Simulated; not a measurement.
# Zn7Au, PBE: a self-consistent calculation at fixed positions

Program: an electronic-structure code (development build), plane waves with its own PAW datasets. The cell is a crystal's, with a point defect. It was generated, and needn't be a real material.

## Input

Lengths are in Å, energies in eV and positions fractional. Keys for the starting density, mixing and convergence are left out.

```yaml
crystal:
  lattice:
    - [5.825106, 3.068243, 0.036552]
    - [0.106162, 5.924161, 0.183892]
    - [-0.027697, 0.091946, 2.835146]
  atoms:
    - { symbol: Zn, position: [0.034807, 0.982662, 0.9569] }
    - { symbol: Zn, position: [0.998203, 0.505371, 0.954947] }
    - { symbol: Zn, position: [0.529878, 0.260394, 0.870598] }
    - { symbol: Zn, position: [0.462516, 0.750207, 0.013357] }
    - { symbol: Au, position: [0.232131, 0.113574, 0.382396] }
    - { symbol: Zn, position: [0.28081, 0.613282, 0.446304] }
    - { symbol: Zn, position: [0.747495, 0.398602, 0.517109] }
    - { symbol: Zn, position: [0.735298, 0.939029, 0.541072] }
kpoints:
  mp_grid: { grid: [3, 4, 6], shift: [0.0, 0.5, 0.0] }
magnetization:
  spin_polarized: false
scf:
  occupations: { method: fermi_dirac }
  lower_state_search: "off"
hamiltonian:
  pseudopotentials: { kind: paw }
  xc: pbe
basis:
  ecutwfc: 420
```

## Result

- Free energy: -36376.2896 eV per cell, -4547.0362 eV per atom (its zero depends on the PAW datasets)
- Energy extrapolated to zero smearing: -36376.2614 eV per cell
- Valence electrons: 103
- k-points at the start of the run: 36
- Spin: not polarised

Electrons near each atom are the smooth valence density's integral over a sphere (radii in Å: Zn 1.40, Au 1.40). The spheres may overlap, only waves up to 11 Å⁻¹ are summed, and the values aren't ionic charges.

| Atom | Electrons |
|---|---|
| Zn 1 | 12.22 |
| Zn 2 | 11.74 |
| Zn 3 | 12.19 |
| Zn 4 | 12.25 |
| Au 5 | 18.49 |
| Zn 6 | 12.16 |
| Zn 7 | 11.88 |
| Zn 8 | 11.85 |

Long-wave Fourier components of the smooth valence density, as its integral over the cell times exp(-iG·r), in electrons:

| h k l | d, Å | Re | Im |
|---|---|---|---|
| 1 0 0 | 5.768 | -1.14 | -8.18 |
| 1 1 0 | 5.343 | 5.77 | -6.73 |
| 0 1 0 | 5.184 | 4.70 | -4.40 |
| 2 1 0 | 3.280 | -15.9 | -4.14 |
| 1 -1 0 | 3.170 | -1.43 | -2.88 |
| 1 2 0 | 2.956 | -1.08 | 4.11 |
| 2 0 0 | 2.884 | -4.26 | -3.80 |
| 0 0 1 | 2.830 | -2.46 | 2.50 |
| 2 2 0 | 2.671 | -6.90 | 1.59 |
| 0 2 0 | 2.592 | 10.3 | -2.78 |
| 1 0 -1 | 2.562 | 16.2 | -1.73 |
| 0 1 1 | 2.556 | 1.76 | 2.83 |
| 1 1 1 | 2.552 | -10.6 | 0.63 |
| 1 0 1 | 2.520 | -9.24 | -4.08 |

This state isn't known to be the ground state.
